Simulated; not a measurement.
# Sn3Yb, PBE0: a self-consistent calculation at fixed positions

Program: an electronic-structure code (development build), plane waves with its own PAW datasets. The cell is strained, with displaced atoms. It was generated, and needn't be a real material.

## Input

Lengths are in Å, energies in eV and positions fractional. Keys for the starting density, mixing and convergence are left out.

```yaml
crystal:
  lattice:
    - [4.594397, -0.025028, -0.001913]
    - [-0.025028, 4.542147, -0.026864]
    - [-0.001913, -0.026864, 4.642258]
  atoms:
    - { symbol: Sn, position: [0.009755, 0.50648, 0.491959], spin: 0.0 }
    - { symbol: Sn, position: [0.501512, 0.991966, 0.49453], spin: 0.0 }
    - { symbol: Sn, position: [0.503816, 0.498211, 4.0e-06], spin: 0.0 }
    - { symbol: Yb, position: [0.990412, 0.999054, 0.00456], spin: 1.0 }
kpoints:
  mp_grid: { grid: [4, 4, 4], shift: [0, 0, 0] }
magnetization:
  spin_polarized: true
scf:
  occupations: { method: fermi_dirac, width: 0.0104 }
hamiltonian:
  pseudopotentials: { kind: paw }
  xc: pbe0
basis:
  ecutwfc: 420
```

## Result

- Free energy: -31875.6328 eV per cell, -7968.9082 eV per atom (its zero depends on the PAW datasets)
- Energy extrapolated to zero smearing: -31875.6328 eV per cell
- Valence electrons: 66
- k-points at the start of the run: 36
- Spin: collinear, with every site's spin moment under 0.01 μB

Electrons near each atom are the smooth valence density's integral over a sphere (radii in Å: Sn 1.40, Yb 1.40). The spheres may overlap, only waves up to 11 Å⁻¹ are summed, and the values aren't ionic charges.

| Atom | Electrons |
|---|---|
| Sn 1 | 12.24 |
| Sn 2 | 12.25 |
| Sn 3 | 12.25 |
| Yb 4 | 22.19 |

Long-wave Fourier components of the smooth valence density, as its integral over the cell times exp(-iG·r), in electrons:

| h k l | d, Å | Re | Im |
|---|---|---|---|
| 0 0 1 | 4.642 | 9.23 | -1.50 |
| 1 0 0 | 4.594 | 9.13 | 0.91 |
| 0 1 0 | 4.542 | 9.17 | 0.97 |
| 1 0 -1 | 3.267 | 8.52 | 2.35 |
| 0 1 -1 | 3.265 | 8.48 | -0.43 |
| 1 0 1 | 3.264 | 8.54 | 1.07 |
| 1 -1 0 | 3.248 | 8.51 | 1.33 |
| 0 1 1 | 3.228 | 8.52 | -1.14 |
| 1 1 0 | 3.212 | 8.51 | 1.56 |
| 1 -1 1 | 2.671 | 37.2 | 0.16 |
| 1 1 -1 | 2.653 | 36.8 | 0.30 |
| 1 -1 -1 | 2.651 | 36.8 | -0.18 |
| 1 1 1 | 2.631 | 36.6 | 0.65 |
| 0 0 2 | 2.321 | 32.5 | 0.27 |

This state isn't known to be the ground state.
